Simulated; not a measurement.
# Ni2NbGa, a composed functional: a self-consistent calculation at fixed positions

Program: an electronic-structure code (development build), plane waves with its own PAW datasets. The cell is a known structure type with other elements put in, at an estimated volume. It was generated, and needn't be a real material.

## Input

Lengths are in Å, energies in eV and positions fractional. Keys for the starting density, mixing and convergence are left out.

```yaml
crystal:
  lattice:
    - [0.0, 2.925594, 2.925594]
    - [2.925594, 0.0, 2.925594]
    - [2.925594, 2.925594, 0.0]
  atoms:
    - { symbol: Ni, position: [0.25, 0.25, 0.25] }
    - { symbol: Ni, position: [0.75, 0.75, 0.75] }
    - { symbol: Nb, position: [0.5, 0.5, 0.5] }
    - { symbol: Ga, position: [0.0, 0.0, 0.0] }
kpoints:
  mp_grid: { grid: [3, 3, 3], shift: [0, 0, 0] }
magnetization:
  spin_polarized: false
scf:
  occupations: { method: methfessel_paxton, width: 0.2615 }
hamiltonian:
  pseudopotentials: { kind: paw }
  xc: { exchange: pbesol, correlation: pbesol, exx: { coeff: 0.054 } }
basis:
  ecutwfc: 420
```

## Result

The hybrid ran on the mesh above. Its free energy and density were then corrected to a 5×5×5 mesh, by adding the change that a PBEsol run showed between the two meshes.

- Free energy: -19859.9332 eV per cell, -4964.9833 eV per atom (its zero depends on the PAW datasets)
- Valence electrons: 62
- k-points at the start of the run: 4
- Spin: not polarised

Electrons near each atom are the smooth valence density's integral over a sphere (radii in Å: Ni 1.38, Nb 1.40, Ga 1.40). The spheres may overlap, only waves up to 11 Å⁻¹ are summed, and the values aren't ionic charges.

| Atom | Electrons |
|---|---|
| Ni 1 | 18.27 |
| Ni 2 | 18.27 |
| Nb 3 | 11.76 |
| Ga 4 | 12.67 |

Long-wave Fourier components of the smooth valence density, as the integral over the cell of the density times exp(-iG·r), in electrons:

| h k l | d, Å | Re | Im |
|---|---|---|---|
| 1 1 1 | 3.378 | 2.03 | 0.00 |
| 0 0 1 | 3.378 | 2.03 | 0.00 |
| 0 1 0 | 3.378 | 2.03 | 0.00 |
| 1 0 0 | 3.378 | 2.03 | 0.00 |
| 0 1 1 | 2.926 | -11.4 | 0.00 |
| 1 0 1 | 2.926 | -11.4 | 0.00 |
| 1 1 0 | 2.926 | -11.4 | 0.00 |
| 0 1 -1 | 2.069 | 32.5 | 0.00 |
| 1 0 -1 | 2.069 | 32.5 | 0.00 |
| 1 1 2 | 2.069 | 32.5 | 0.00 |
| 1 2 1 | 2.069 | 32.5 | 0.00 |
| 1 -1 0 | 2.069 | 32.5 | 0.00 |
| 2 1 1 | 2.069 | 32.5 | 0.00 |
| 0 2 1 | 1.764 | 3.43 | 0.00 |

This state isn't known to be the ground state. Spin polarisation was switched off, and a magnetic state may lie much lower.
